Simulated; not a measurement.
# Nd2Pd2P2, PBE: a self-consistent calculation at fixed positions

Program: an electronic-structure code (development build), plane waves with its own PAW datasets. The cell is strained, with displaced atoms. It was generated, and needn't be a real material.

## Input

Lengths are in Å, energies in eV and positions fractional. Keys for the starting density, mixing and convergence are left out.

```yaml
crystal:
  lattice:
    - [2.037878, 3.53438, -0.002221]
    - [-2.142423, 3.594739, 0.033469]
    - [-0.064939, 0.032827, 7.643188]
  atoms:
    - { symbol: Nd, position: [0.043278, 0.06353, 0.475015] }
    - { symbol: Nd, position: [0.998908, 0.003373, 0.024111] }
    - { symbol: Pd, position: [0.717384, 0.609581, 0.736797] }
    - { symbol: Pd, position: [0.415217, 0.339543, 0.246664] }
    - { symbol: P, position: [0.289253, 0.389063, 0.73916] }
    - { symbol: P, position: [0.613083, 0.68688, 0.253023] }
kpoints:
  mp_grid: { grid: [5, 5, 3], shift: [0.0, 0.0, 0.0] }
magnetization:
  spin_polarized: true
scf:
  occupations: { method: fermi_dirac }
hamiltonian:
  pseudopotentials: { kind: paw }
  xc: pbe
basis:
  ecutwfc: 420
```

## Result

- Free energy: -30123.2397 eV per cell, -5020.5400 eV per atom (its zero depends on the PAW datasets)
- Energy extrapolated to zero smearing: -30123.1312 eV per cell
- Valence electrons: 74
- k-points at the start of the run: 38
- Spin: collinear
- Total spin moment of the cell: about 6.4 μB

Electrons near each atom are the smooth valence density's integral over a sphere (radii in Å: Nd 1.40, Pd 1.40, P 1.39). The spheres may overlap, only waves up to 11 Å⁻¹ are summed, and the values aren't ionic charges. The spin moments are the program's own, from other spheres that don't overlap.

| Atom | Electrons | Spin moment, μB |
|---|---|---|
| Nd 1 | 11.71 | 3.08 |
| Nd 2 | 11.64 | 3.14 |
| Pd 3 | 17.76 | -0.04 |
| Pd 4 | 17.98 | -0.04 |
| P 5 | 5.18 | -0.03 |
| P 6 | 5.60 | -0.03 |

Long-wave Fourier components of the smooth valence density, as its integral over the cell times exp(-iG·r), in electrons:

| h k l | d, Å | Re | Im |
|---|---|---|---|
| 0 0 1 | 7.642 | -1.42 | -3.79 |
| 0 0 2 | 3.821 | -16.3 | -3.01 |
| 0 1 0 | 3.651 | -4.71 | -5.41 |
| 1 1 0 | 3.563 | 6.66 | -3.78 |
| 1 0 0 | 3.560 | -0.84 | 3.35 |
| 0 1 1 | 3.319 | -14.1 | -4.15 |
| 0 1 -1 | 3.270 | 16.7 | 7.76 |
| 1 1 1 | 3.240 | 20.7 | -2.97 |
| 1 0 -1 | 3.240 | 15.5 | -6.14 |
| 1 1 -1 | 3.219 | -16.4 | 13.7 |
| 1 0 1 | 3.214 | -14.8 | 7.98 |
| 0 1 2 | 2.665 | 26.5 | 1.34 |
| 1 0 -2 | 2.618 | 20.6 | -6.43 |
| 1 1 2 | 2.617 | 14.7 | -3.93 |

This state isn't known to be the ground state. An open f shell has many self-consistent states, and a run often ends in a higher one.
